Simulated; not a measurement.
# Be6O6, PBE: a self-consistent calculation at fixed positions

Program: an electronic-structure code (development build), plane waves with its own PAW datasets. The cell is a slab in vacuum. It was generated, and needn't be a real material.

## Input

Lengths are in Å, energies in eV and positions fractional. Keys for the starting density, mixing and convergence are left out.

```yaml
crystal:
  lattice:
    - [2.660029, 0.0, 0.0]
    - [1.312612, 4.923567, 0.0]
    - [0.0, 0.0, 14.543375]
  atoms:
    - { symbol: Be, position: [0.469154, 0.896316, 0.044221] }
    - { symbol: Be, position: [0.168177, 0.670345, 0.201036] }
    - { symbol: Be, position: [0.70431, 0.42757, 0.32937] }
    - { symbol: Be, position: [0.234284, 0.459823, 0.027847] }
    - { symbol: Be, position: [0.782367, 0.205373, 0.171478] }
    - { symbol: Be, position: [0.462744, 0.963809, 0.33] }
    - { symbol: O, position: [0.406595, 0.170306, 0.099894] }
    - { symbol: O, position: [0.01731, 0.97983, 0.241921] }
    - { symbol: O, position: [0.610486, 0.722512, 0.383961] }
    - { symbol: O, position: [0.119319, 0.746953, 0.080892] }
    - { symbol: O, position: [0.693589, 0.529877, 0.235635] }
    - { symbol: O, position: [0.399062, 0.270399, 0.373785] }
kpoints:
  mp_grid: { grid: [7, 4, 1], shift: [0.5, 0.5, 0.0] }
magnetization:
  spin_polarized: false
scf:
  occupations: { method: fermi_dirac }
  lower_state_search: "off"
hamiltonian:
  pseudopotentials: { kind: paw }
  xc: pbe
basis:
  ecutwfc: 420
```

## Result

- Free energy: -3967.2531 eV per cell, -330.6044 eV per atom (its zero depends on the PAW datasets)
- Energy extrapolated to zero smearing: -3967.1811 eV per cell
- Valence electrons: 48
- k-points at the start of the run: 14
- Spin: not polarised

Electrons near each atom are the smooth valence density's integral over a sphere (radii in Å: Be 1.31, O 0.95). The spheres may overlap, only waves up to 11 Å⁻¹ are summed, and the values aren't ionic charges.

| Atom | Electrons |
|---|---|
| Be 1 | 4.24 |
| Be 2 | 4.66 |
| Be 3 | 5.53 |
| Be 4 | 2.62 |
| Be 5 | 4.40 |
| Be 6 | 4.46 |
| O 7 | 5.91 |
| O 8 | 5.89 |
| O 9 | 5.63 |
| O 10 | 5.93 |
| O 11 | 6.00 |
| O 12 | 5.75 |

Long-wave Fourier components of the smooth valence density, as its integral over the cell times exp(-iG·r), in electrons:

| h k l | d, Å | Re | Im |
|---|---|---|---|
| 0 0 1 | 14.543 | 5.31 | -34.0 |
| 0 0 2 | 7.272 | -7.05 | -1.36 |
| 0 1 0 | 4.924 | 0.52 | 2.31 |
| 0 0 3 | 4.848 | 5.16 | -8.56 |
| 0 1 1 | 4.664 | 3.80 | 0.63 |
| 0 1 -1 | 4.664 | 1.49 | 1.48 |
| 0 1 2 | 4.077 | 0.94 | -3.06 |
| 0 1 -2 | 4.077 | -0.24 | 4.07 |
| 0 0 4 | 3.636 | -6.18 | -4.80 |
| 0 1 3 | 3.454 | -1.55 | -0.66 |
| 0 1 -3 | 3.454 | -1.10 | 1.77 |
| 0 1 4 | 2.925 | -0.27 | 0.89 |
| 0 1 -4 | 2.925 | -0.85 | 5.36 |
| 0 0 5 | 2.909 | 2.18 | -5.30 |

This state isn't known to be the ground state.
